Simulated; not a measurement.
# Fe2Cl2O2, a composed functional: a self-consistent calculation at fixed positions

Program: an electronic-structure code (development build), plane waves with its own PAW datasets. The cell is strained, with displaced atoms. It was generated, and needn't be a real material.

## Input

Lengths are in Å, energies in eV and positions fractional. Keys for the starting density, mixing and convergence are left out.

```yaml
crystal:
  lattice:
    - [3.763984, -0.001948, -0.000768]
    - [-0.003974, 7.681684, 0.005059]
    - [-0.000675, 0.002182, 3.317231]
  atoms:
    - { symbol: Fe, position: [0.002916, 0.089607, 0.515958], spin: 4.0 }
    - { symbol: Fe, position: [0.498809, 0.909797, 0.011376], spin: 4.0 }
    - { symbol: Cl, position: [0.987085, 0.312421, 0.973099], spin: 0.0 }
    - { symbol: Cl, position: [0.50818, 0.705262, 0.507223], spin: 0.0 }
    - { symbol: O, position: [0.008397, 0.918266, 0.024132], spin: 0.0 }
    - { symbol: O, position: [0.515207, 0.080781, 0.521585], spin: 0.0 }
kpoints:
  mp_grid: { grid: [5, 3, 5], shift: [0, 0, 0] }
magnetization:
  spin_polarized: true
scf:
  occupations: { method: fermi_dirac }
hamiltonian:
  pseudopotentials: { kind: paw }
  xc: { preset: r2scan0, exx: 0.194 }
basis:
  ecutwfc: 500
```

## Result

- Free energy: -12275.0461 eV per cell, -2045.8410 eV per atom (its zero depends on the PAW datasets)
- Energy extrapolated to zero smearing: -12275.0461 eV per cell
- Valence electrons: 58
- k-points at the start of the run: 38
- Spin: collinear
- Total spin moment of the cell: about 10.0 μB

Electrons near each atom are the smooth valence density's integral over a sphere (radii in Å: Fe 1.40, Cl 1.28, O 0.95). The spheres may overlap, only waves up to 11 Å⁻¹ are summed, and the values aren't ionic charges. The spin moments are the program's own, from other spheres that don't overlap.

| Atom | Electrons | Spin moment, μB |
|---|---|---|
| Fe 1 | 15.87 | 3.86 |
| Fe 2 | 15.99 | 3.87 |
| Cl 3 | 6.28 | 0.22 |
| Cl 4 | 6.34 | 0.22 |
| O 5 | 5.84 | 0.43 |
| O 6 | 5.84 | 0.42 |

Long-wave Fourier components of the smooth valence density, as its integral over the cell times exp(-iG·r), in electrons:

| h k l | d, Å | Re | Im |
|---|---|---|---|
| 0 1 0 | 7.682 | 30.9 | 0.29 |
| 0 2 0 | 3.841 | 8.68 | 0.91 |
| 1 0 0 | 3.764 | -0.01 | 0.49 |
| 1 -1 0 | 3.381 | -0.80 | 15.3 |
| 1 1 0 | 3.379 | -0.02 | -15.8 |
| 0 0 1 | 3.317 | -0.04 | 1.13 |
| 0 1 1 | 3.047 | 1.71 | 9.53 |
| 0 1 -1 | 3.044 | -2.47 | 9.65 |
| 1 -2 0 | 2.690 | 0.08 | 8.01 |
| 1 2 0 | 2.687 | 0.79 | -8.66 |
| 0 3 0 | 2.561 | 2.23 | -0.74 |
| 0 2 1 | 2.512 | 2.57 | 27.5 |
| 0 2 -1 | 2.509 | -2.01 | 28.1 |
| 1 0 -1 | 2.489 | -6.86 | -1.32 |

This state isn't known to be the ground state. A hybrid can settle in a wrong state on a partly filled d or f shell, so these values are doubtful.
